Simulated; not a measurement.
# W, a composed functional: a self-consistent calculation at fixed positions

Program: an electronic-structure code (development build), plane waves with its own PAW datasets. The cell matches entry 9006509 of the Crystallography Open Database, at 1.021 times its volume per atom.

## Input

Lengths are in Å, energies in eV and positions fractional. Keys for the starting density, mixing and convergence are left out.

```yaml
crystal:
  lattice:
    - [-1.62482021, 1.62482021, 1.62482021]
    - [1.62482021, -1.62482021, 1.62482021]
    - [1.62482021, 1.62482021, -1.62482021]
  atoms:
    - { symbol: W, position: [0.0, 0.0, 0.0] }
kpoints:
  mp_grid: { grid: [8, 8, 8], shift: [0.0, 0.0, 0.0] }
magnetization:
  spin_polarized: false
scf:
  occupations: { method: fermi_dirac, width: 0.0246 }
  lower_state_search: "off"
hamiltonian:
  pseudopotentials: { kind: paw }
  xc: { exchange: { rpbe: 0.7, rpw86: 0.3 }, correlation: pbesol }
basis:
  ecutwfc: 420
```

## Result

- Free energy: -10430.2352 eV per cell, -10430.2352 eV per atom (its zero depends on the PAW datasets)
- Energy extrapolated to zero smearing: -10430.2352 eV per cell
- Valence electrons: 14
- k-points at the start of the run: 29
- Spin: not polarised

Electrons near each atom are the smooth valence density's integral over a sphere (radii in Å: W 1.40). The spheres may overlap, only waves up to 11 Å⁻¹ are summed, and the values aren't ionic charges.

| Atom | Electrons |
|---|---|
| W 1 | 12.46 |

Long-wave Fourier components of the smooth valence density, as its integral over the cell times exp(-iG·r), in electrons:

| h k l | d, Å | Re | Im |
|---|---|---|---|
| 0 0 1 | 2.298 | 4.99 | 0.00 |
| 0 1 0 | 2.298 | 4.99 | 0.00 |
| 0 1 -1 | 2.298 | 4.99 | 0.00 |
| 1 0 0 | 2.298 | 4.99 | 0.00 |
| 1 0 -1 | 2.298 | 4.99 | 0.00 |
| 1 -1 0 | 2.298 | 4.99 | 0.00 |
| 1 1 -1 | 1.625 | 2.30 | 0.00 |
| 1 -1 1 | 1.625 | 2.30 | 0.00 |
| 1 -1 -1 | 1.625 | 2.30 | 0.00 |
| 0 1 1 | 1.327 | 1.15 | 0.00 |
| 0 1 -2 | 1.327 | 1.15 | 0.00 |
| 0 2 -1 | 1.327 | 1.15 | 0.00 |
| 1 0 1 | 1.327 | 1.15 | 0.00 |
| 1 0 -2 | 1.327 | 1.15 | 0.00 |

This state isn't known to be the ground state.
